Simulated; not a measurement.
# YO3Mn, r2SCAN +U with spin-orbit coupling: a self-consistent calculation at fixed positions

Program: an electronic-structure code (development build), plane waves with its own PAW datasets. The cell is a known structure type with other elements put in, then strained and with its atoms displaced. It was generated, and needn't be a real material.

## Input

Lengths are in Å, energies in eV and positions fractional. Keys for the starting density, mixing and convergence are left out.

```yaml
crystal:
  lattice:
    - [3.78416, -0.00036, 0.001905]
    - [-0.00036, 3.79965, -0.000637]
    - [0.001905, -0.000637, 3.790917]
  atoms:
    - { symbol: "Y", position: [0.978838, 0.997642, 0.983614] }
    - { symbol: O, position: [0.499127, 0.514789, 0.9821] }
    - { symbol: O, position: [0.996284, 0.48769, 0.496484] }
    - { symbol: O, position: [0.516207, 1.9e-05, 0.499794] }
    - { symbol: Mn, position: [0.494265, 0.501928, 0.501741], spin: 4.5, spin_axis: [1.0, -0.0001, 0.0005] }
kpoints:
  mp_grid: { grid: [5, 5, 5], shift: [0.0, 0.0, 0.5] }
magnetization:
  noncollinear: true
  spin_orbit: true
scf:
  occupations: { method: cold, width: 0.1696 }
hamiltonian:
  pseudopotentials: { kind: paw_fr }
  xc: r2scan
  hubbard:
    projectors: all-electron-ortho-atomic
    sites: [{ species: Mn, l: d, u_eff: 1.16 }]
basis:
  ecutwfc: 500
```

## Result

- Free energy: -9468.9028 eV per cell, -1893.7806 eV per atom (its zero depends on the PAW datasets)
- Energy extrapolated to zero smearing: -9468.9010 eV per cell
- Valence electrons: 44
- k-points at the start of the run: 125
- Spin: spinor wavefunctions
- Total spin moment of the cell: about (4.0, 0.0, 0.0) μB

Electrons near each atom are the smooth valence density's integral over a sphere (radii in Å: Y 1.40, O 0.95, Mn 1.40). The spheres may overlap, only waves up to 11 Å⁻¹ are summed, and the values aren't ionic charges. The spin moments are the program's own, under a smooth weight round each atom that overlaps its neighbours', so an atom can show some of a neighbour's spin and they needn't add up to the total.

| Atom | Electrons | Spin moment (x, y, z), μB |
|---|---|---|
| Y 1 | 8.59 | 0.02, 0.00, 0.00 |
| O 2 | 5.81 | 0.46, 0.00, 0.00 |
| O 3 | 5.81 | 0.46, 0.00, 0.00 |
| O 4 | 5.81 | 0.46, 0.00, 0.00 |
| Mn 5 | 16.04 | 3.52, 0.00, 0.00 |

Eigenvalues of the Hubbard occupation matrices (spin and orbital together):

- Mn 5 3d: 0.09 0.09 0.09 0.21 0.22 0.70 0.75 0.99 0.99 0.99

Long-wave Fourier components of the smooth valence density, as its integral over the cell times exp(-iG·r), in electrons:

| h k l | d, Å | Re | Im |
|---|---|---|---|
| 0 1 0 | 3.800 | -10.2 | 0.32 |
| 0 0 1 | 3.791 | -10.3 | 1.26 |
| 1 0 0 | 3.784 | -10.2 | 1.07 |
| 0 1 -1 | 2.684 | 9.96 | 0.69 |
| 0 1 1 | 2.683 | 9.84 | 0.66 |
| 1 -1 0 | 2.682 | 9.85 | 2.09 |
| 1 1 0 | 2.681 | 9.85 | 0.55 |
| 1 0 1 | 2.679 | 9.77 | 0.20 |
| 1 0 -1 | 2.677 | 9.86 | 0.60 |
| 1 -1 1 | 2.190 | 5.33 | 0.70 |
| 1 1 1 | 2.189 | 5.34 | 0.89 |
| 1 1 -1 | 2.188 | 5.40 | -0.91 |
| 1 -1 -1 | 2.188 | 5.48 | -1.10 |
| 0 2 0 | 1.900 | 18.1 | -0.19 |

This state isn't known to be the ground state.
